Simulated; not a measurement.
# B2Ru3LaO2Na2H2, BLYP: a self-consistent calculation at fixed positions

Program: an electronic-structure code (development build), plane waves with its own PAW datasets. The cell is a stack of two films. It was generated, and needn't be a real material.

## Input

Lengths are in Å, energies in eV and positions fractional. Keys for the starting density, mixing and convergence are left out.

```yaml
crystal:
  lattice:
    - [3.196063, -0.028515, -0.083189]
    - [0.732755, -5.642503, -0.022507]
    - [-0.225058, 0.007298, 8.961531]
  atoms:
    - { symbol: B, position: [0.345874, 0.258773, 0.478711] }
    - { symbol: B, position: [0.34581, 0.294972, 0.129721] }
    - { symbol: Ru, position: [0.841672, 0.537006, 0.04834] }
    - { symbol: Ru, position: [0.811385, 0.273202, 0.306383] }
    - { symbol: Ru, position: [0.824946, 0.029042, 0.040666] }
    - { symbol: La, position: [0.347881, 0.784775, 0.310207] }
    - { symbol: O, position: [0.368899, 0.727741, 0.858817] }
    - { symbol: O, position: [0.454116, 0.263965, 0.664872] }
    - { symbol: Na, position: [0.87389, 0.336522, 0.8542] }
    - { symbol: Na, position: [0.895206, 0.672545, 0.656249] }
    - { symbol: H, position: [0.024409, 0.901443, 0.845269] }
    - { symbol: H, position: [0.727704, 0.10972, 0.659546] }
kpoints:
  mp_grid: { grid: [6, 3, 2], shift: [0.0, 0.5, 0.5] }
magnetization:
  spin_polarized: false
scf:
  occupations: { method: fermi_dirac, width: 0.0662 }
  lower_state_search: "off"
hamiltonian:
  pseudopotentials: { kind: paw }
  xc: blyp
basis:
  ecutwfc: 420
```

## Result

- Free energy: -28403.6134 eV per cell, -2366.9678 eV per atom (its zero depends on the PAW datasets)
- Energy extrapolated to zero smearing: -28403.5644 eV per cell
- Valence electrons: 97
- k-points at the start of the run: 18
- Spin: not polarised

Electrons near each atom are the smooth valence density's integral over a sphere (radii in Å: B 1.15, Ru 1.40, La 1.40, O 0.95, Na 1.40, H 0.66). The spheres may overlap, only waves up to 11 Å⁻¹ are summed, and the values aren't ionic charges.

| Atom | Electrons |
|---|---|
| B 1 | 2.70 |
| B 2 | 3.05 |
| Ru 3 | 15.29 |
| Ru 4 | 15.33 |
| Ru 5 | 15.13 |
| La 6 | 8.36 |
| O 7 | 5.51 |
| O 8 | 5.70 |
| Na 9 | 9.17 |
| Na 10 | 8.34 |
| H 11 | 0.60 |
| H 12 | 0.71 |

Long-wave Fourier components of the smooth valence density, as its integral over the cell times exp(-iG·r), in electrons:

| h k l | d, Å | Re | Im |
|---|---|---|---|
| 0 0 1 | 8.953 | 20.6 | -8.83 |
| 0 1 0 | 5.636 | -8.77 | -9.82 |
| 0 1 -1 | 4.771 | 6.59 | 6.77 |
| 0 1 1 | 4.767 | -7.59 | -2.72 |
| 0 0 2 | 4.476 | -0.46 | -1.07 |
| 0 1 -2 | 3.507 | -1.89 | 3.35 |
| 0 1 2 | 3.503 | 8.05 | 4.09 |
| 1 0 0 | 3.163 | 12.9 | 25.8 |
| 1 0 -1 | 3.031 | 4.47 | 14.3 |
| 0 0 3 | 2.984 | 23.3 | -3.55 |
| 1 0 1 | 2.936 | 14.5 | 12.1 |
| 1 1 0 | 2.936 | 7.06 | -6.10 |
| 1 1 -1 | 2.829 | 8.34 | 3.89 |
| 0 2 0 | 2.818 | -11.9 | -2.56 |

This state isn't known to be the ground state.
